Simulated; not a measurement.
# NdRbO2, PBE: a self-consistent calculation at fixed positions

Program: an electronic-structure code (development build), plane waves with its own PAW datasets. The cell matches entry 1534329 of the Crystallography Open Database, at 1.036 times its volume per atom.

## Input

Lengths are in Å, energies in eV and positions fractional. Keys for the starting density, mixing and convergence are left out.

```yaml
crystal:
  lattice:
    - [1.840528, 3.187888, 0.0]
    - [-1.840528, 3.187888, 0.0]
    - [0.0, -2.125259, 6.603914]
  atoms:
    - { symbol: Nd, position: [0.5, 0.5, 0.5] }
    - { symbol: Rb, position: [0.0, 0.0, 0.0] }
    - { symbol: O, position: [0.22, 0.22, 0.66] }
    - { symbol: O, position: [0.78, 0.78, 0.34] }
kpoints:
  mp_grid: { grid: [6, 6, 3], shift: [0.5, 0.5, 0.0] }
magnetization:
  spin_polarized: false
scf:
  occupations: { method: fermi_dirac, width: 0.0891 }
  lower_state_search: "off"
hamiltonian:
  pseudopotentials: { kind: paw }
  xc: pbe
basis:
  ecutwfc: 420
```

## Result

- Free energy: -11736.7014 eV per cell, -2934.1753 eV per atom (its zero depends on the PAW datasets)
- Energy extrapolated to zero smearing: -11736.4600 eV per cell
- Valence electrons: 35
- k-points at the start of the run: 33
- Spin: not polarised

Electrons near each atom are the smooth valence density's integral over a sphere (radii in Å: Nd 1.40, Rb 1.40, O 0.95). The spheres may overlap, only waves up to 11 Å⁻¹ are summed, and the values aren't ionic charges.

| Atom | Electrons |
|---|---|
| Nd 1 | 11.65 |
| Rb 2 | 7.48 |
| O 3 | 5.62 |
| O 4 | 5.62 |

Long-wave Fourier components of the smooth valence density, as its integral over the cell times exp(-iG·r), in electrons:

| h k l | d, Å | Re | Im |
|---|---|---|---|
| 0 0 1 | 6.604 | -10.5 | 0.00 |
| 0 0 2 | 3.302 | 7.83 | 0.00 |
| 0 1 0 | 3.147 | -0.74 | 0.00 |
| 1 0 0 | 3.147 | -0.74 | 0.00 |
| 1 1 -1 | 3.147 | -0.74 | 0.00 |
| 0 1 -1 | 3.035 | 2.32 | 0.00 |
| 1 0 -1 | 3.035 | 2.32 | 0.00 |
| 1 1 0 | 3.035 | 2.32 | 0.00 |
| 0 1 1 | 2.681 | 15.4 | 0.00 |
| 1 0 1 | 2.681 | 15.4 | 0.00 |
| 1 1 -2 | 2.681 | 15.4 | 0.00 |
| 0 1 -2 | 2.484 | 4.35 | 0.00 |
| 1 0 -2 | 2.484 | 4.35 | 0.00 |
| 1 1 1 | 2.484 | 4.35 | 0.00 |

This state isn't known to be the ground state.
